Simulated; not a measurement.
# Ta2In4S8, a composed functional: a self-consistent calculation at fixed positions

Program: an electronic-structure code (development build), plane waves with its own PAW datasets. The cell is a known structure type with other elements put in, at an estimated volume. It was generated, and needn't be a real material.

## Input

Lengths are in Å, energies in eV and positions fractional. Keys for the starting density, mixing and convergence are left out.

```yaml
crystal:
  lattice:
    - [0.0, 5.299128, 5.299128]
    - [5.299128, 0.0, 5.299128]
    - [5.299128, 5.299128, 0.0]
  atoms:
    - { symbol: Ta, position: [0.0, 0.0, 0.0] }
    - { symbol: Ta, position: [0.25, 0.25, 0.25] }
    - { symbol: In, position: [0.625, 0.625, 0.625] }
    - { symbol: In, position: [0.125, 0.625, 0.625] }
    - { symbol: In, position: [0.625, 0.625, 0.125] }
    - { symbol: In, position: [0.625, 0.125, 0.625] }
    - { symbol: S, position: [0.386, 0.386, 0.386] }
    - { symbol: S, position: [0.408, 0.864, 0.864] }
    - { symbol: S, position: [0.386, 0.386, 0.842] }
    - { symbol: S, position: [0.864, 0.408, 0.864] }
    - { symbol: S, position: [0.842, 0.386, 0.386] }
    - { symbol: S, position: [0.864, 0.864, 0.864] }
    - { symbol: S, position: [0.386, 0.842, 0.386] }
    - { symbol: S, position: [0.864, 0.864, 0.408] }
kpoints:
  mp_grid: { grid: [3, 3, 3], shift: [0.0, 0.0, 0.0] }
magnetization:
  spin_polarized: false
scf:
  occupations: { method: fermi_dirac }
  lower_state_search: "off"
hamiltonian:
  pseudopotentials: { kind: paw }
  xc: { exchange: r2scan, correlation: pbesol }
basis:
  ecutwfc: 500
```

## Result

- Free energy: -49671.7405 eV per cell, -3547.9815 eV per atom (its zero depends on the PAW datasets)
- Energy extrapolated to zero smearing: -49671.6039 eV per cell
- Valence electrons: 126
- k-points at the start of the run: 4
- Spin: not polarised

Electrons near each atom are the smooth valence density's integral over a sphere (radii in Å: Ta 1.40, In 1.40, S 1.32). The spheres may overlap, only waves up to 11 Å⁻¹ are summed, and the values aren't ionic charges.

| Atom | Electrons |
|---|---|
| Ta 1 | 11.00 |
| Ta 2 | 11.00 |
| In 3 | 11.60 |
| In 4 | 11.60 |
| In 5 | 11.60 |
| In 6 | 11.60 |
| S 7 | 5.54 |
| S 8 | 5.54 |
| S 9 | 5.54 |
| S 10 | 5.54 |
| S 11 | 5.54 |
| S 12 | 5.54 |
| S 13 | 5.54 |
| S 14 | 5.54 |

Long-wave Fourier components of the smooth valence density, as its integral over the cell times exp(-iG·r), in electrons:

| h k l | d, Å | Re | Im |
|---|---|---|---|
| 0 0 1 | 6.119 | -7.81 | 7.81 |
| 0 1 0 | 6.119 | -7.81 | 7.81 |
| 1 0 0 | 6.119 | -7.81 | 7.81 |
| 1 1 1 | 6.119 | -7.81 | -7.81 |
| 1 2 1 | 3.747 | 16.6 | 0.00 |
| 2 1 1 | 3.747 | 16.6 | 0.00 |
| 0 1 -1 | 3.747 | 16.6 | 0.00 |
| 1 0 -1 | 3.747 | 16.6 | 0.00 |
| 1 1 2 | 3.747 | 16.6 | 0.00 |
| 1 -1 0 | 3.747 | 16.6 | 0.00 |
| 0 1 2 | 3.196 | 17.7 | 17.7 |
| 0 2 1 | 3.196 | 17.7 | 17.7 |
| 1 0 2 | 3.196 | 17.7 | 17.7 |
| 1 1 -1 | 3.196 | 17.7 | -17.7 |

This state isn't known to be the ground state.
